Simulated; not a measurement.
# Ni6Se4Pb4, r2SCAN: a self-consistent calculation at fixed positions

Program: an electronic-structure code (development build), plane waves with its own PAW datasets. The cell is a slab in vacuum. It was generated, and needn't be a real material.

## Input

Lengths are in Å, energies in eV and positions fractional. Keys for the starting density, mixing and convergence are left out.

```yaml
crystal:
  lattice:
    - [5.666142, 0.0, 0.0]
    - [3.159582, 4.95031, 0.0]
    - [0.0, 0.0, 25.24156953]
  atoms:
    - { symbol: Ni, position: [0.716114, 0.680967, 0.46640354] }
    - { symbol: Ni, position: [0.387475, 0.315447, 0.65832566] }
    - { symbol: Ni, position: [0.224009, 0.678546, 0.46403151] }
    - { symbol: Ni, position: [0.874183, 0.319387, 0.6632539] }
    - { symbol: Ni, position: [0.712142, 0.198658, 0.46689425] }
    - { symbol: Ni, position: [0.412641, 0.803841, 0.6607874] }
    - { symbol: Se, position: [0.218179, 0.224102, 0.3367461] }
    - { symbol: Se, position: [0.897884, 0.833011, 0.53380648] }
    - { symbol: Se, position: [0.536243, 0.536736, 0.39802323] }
    - { symbol: Se, position: [0.242062, 0.135095, 0.59472747] }
    - { symbol: Pb, position: [0.215126, 0.179516, 0.46608545] }
    - { symbol: Pb, position: [0.882411, 0.807572, 0.65861044] }
    - { symbol: Pb, position: [0.888376, 0.882767, 0.36705163] }
    - { symbol: Pb, position: [0.593872, 0.472018, 0.56368519] }
kpoints:
  mp_grid: { grid: [4, 4, 1], shift: [0.5, 0.0, 0.0] }
magnetization:
  spin_polarized: false
scf:
  occupations: { method: fermi_dirac }
  lower_state_search: "off"
hamiltonian:
  pseudopotentials: { kind: paw }
  xc: r2scan
efield:
  axis: 3
  dipole_correction: true
basis:
  ecutwfc: 500
```

## Result

- Free energy: -104666.3253 eV per cell, -7476.1661 eV per atom (its zero depends on the PAW datasets)
- Energy extrapolated to zero smearing: -104666.1164 eV per cell
- Valence electrons: 228
- k-points at the start of the run: 8
- Spin: not polarised

Electrons near each atom are the smooth valence density's integral over a sphere (radii in Å: Ni 1.38, Se 1.40, Pb 1.40). The spheres may overlap, only waves up to 11 Å⁻¹ are summed, and the values aren't ionic charges.

| Atom | Electrons |
|---|---|
| Ni 1 | 17.58 |
| Ni 2 | 17.41 |
| Ni 3 | 17.71 |
| Ni 4 | 17.31 |
| Ni 5 | 17.57 |
| Ni 6 | 17.41 |
| Se 7 | 14.75 |
| Se 8 | 15.12 |
| Se 9 | 15.11 |
| Se 10 | 15.13 |
| Pb 11 | 11.97 |
| Pb 12 | 11.97 |
| Pb 13 | 11.80 |
| Pb 14 | 11.92 |

Long-wave Fourier components of the smooth valence density, as its integral over the cell times exp(-iG·r), in electrons:

| h k l | d, Å | Re | Im |
|---|---|---|---|
| 0 0 1 | 25.242 | -174 | 27.0 |
| 0 0 2 | 12.621 | 57.0 | -20.7 |
| 0 0 3 | 8.414 | 29.5 | -18.1 |
| 0 0 4 | 6.310 | -31.8 | 56.2 |
| 1 1 0 | 5.055 | 4.99 | -4.62 |
| 0 0 5 | 5.048 | -22.2 | -61.4 |
| 1 1 1 | 4.957 | 0.80 | -0.38 |
| 1 1 -1 | 4.957 | -18.3 | 0.03 |
| 0 1 0 | 4.950 | -6.10 | -3.62 |
| 0 1 1 | 4.858 | 10.1 | -3.54 |
| 0 1 -1 | 4.858 | 1.67 | -3.52 |
| 1 0 0 | 4.776 | -8.78 | 1.73 |
| 1 0 1 | 4.693 | 6.56 | -13.2 |
| 1 0 -1 | 4.693 | 6.89 | -0.53 |

This state isn't known to be the ground state.
